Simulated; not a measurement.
# H2N4In2, PBE: a self-consistent calculation at fixed positions

Program: an electronic-structure code (development build), plane waves with its own PAW datasets. The cell is a known structure type with other elements put in, then strained and with its atoms displaced. It was generated, and needn't be a real material.

## Input

Lengths are in Å, energies in eV and positions fractional. Keys for the starting density, mixing and convergence are left out.

```yaml
crystal:
  lattice:
    - [5.238746, 0.03467, 0.039249]
    - [0.030056, 4.593005, 0.072985]
    - [0.0244, 0.052338, 3.364655]
  atoms:
    - { symbol: H, position: [0.515639, 0.202136, 0.006002] }
    - { symbol: H, position: [0.008767, 0.788501, 0.527128] }
    - { symbol: "N", position: [0.633676, 0.022322, 0.040082] }
    - { symbol: "N", position: [0.131337, 0.987379, 0.497342] }
    - { symbol: "N", position: [0.358064, 0.485119, 0.009171] }
    - { symbol: "N", position: [0.84648, 0.528189, 0.512417] }
    - { symbol: In, position: [0.016873, 0.247742, 0.007048] }
    - { symbol: In, position: [0.515088, 0.734366, 0.492678] }
kpoints:
  mp_grid: { grid: [4, 4, 5], shift: [0.0, 0.5, 0.0] }
magnetization:
  spin_polarized: false
scf:
  occupations: { method: fermi_dirac }
  lower_state_search: "off"
hamiltonian:
  pseudopotentials: { kind: paw }
  xc: pbe
basis:
  ecutwfc: 420
```

## Result

- Free energy: -12755.7018 eV per cell, -1594.4627 eV per atom (its zero depends on the PAW datasets)
- Energy extrapolated to zero smearing: -12755.5861 eV per cell
- Valence electrons: 48
- k-points at the start of the run: 40
- Spin: not polarised

Electrons near each atom are the smooth valence density's integral over a sphere (radii in Å: H 0.66, N 1.02, In 1.40). The spheres may overlap, only waves up to 11 Å⁻¹ are summed, and the values aren't ionic charges.

| Atom | Electrons |
|---|---|
| H 1 | 0.98 |
| H 2 | 0.84 |
| N 3 | 4.95 |
| N 4 | 4.89 |
| N 5 | 4.69 |
| N 6 | 4.72 |
| In 7 | 11.81 |
| In 8 | 11.95 |

Long-wave Fourier components of the smooth valence density, as its integral over the cell times exp(-iG·r), in electrons:

| h k l | d, Å | Re | Im |
|---|---|---|---|
| 1 0 0 | 5.238 | -0.22 | 0.16 |
| 0 1 0 | 4.591 | -0.35 | 0.06 |
| 1 1 0 | 3.475 | -0.59 | -14.6 |
| 1 -1 0 | 3.431 | 2.96 | 14.0 |
| 0 0 1 | 3.363 | -0.09 | -1.57 |
| 1 0 1 | 2.849 | 5.28 | -0.86 |
| 1 0 -1 | 2.812 | 4.79 | -2.60 |
| 0 1 1 | 2.755 | 0.40 | -17.2 |
| 0 1 -1 | 2.674 | 0.90 | -15.1 |
| 2 0 0 | 2.619 | 11.8 | -3.11 |
| 1 1 1 | 2.458 | -0.70 | 8.59 |
| 1 -1 -1 | 2.419 | -2.72 | 8.09 |
| 1 -1 1 | 2.385 | -0.11 | 8.43 |
| 1 1 -1 | 2.377 | -1.10 | 7.94 |

This state isn't known to be the ground state.
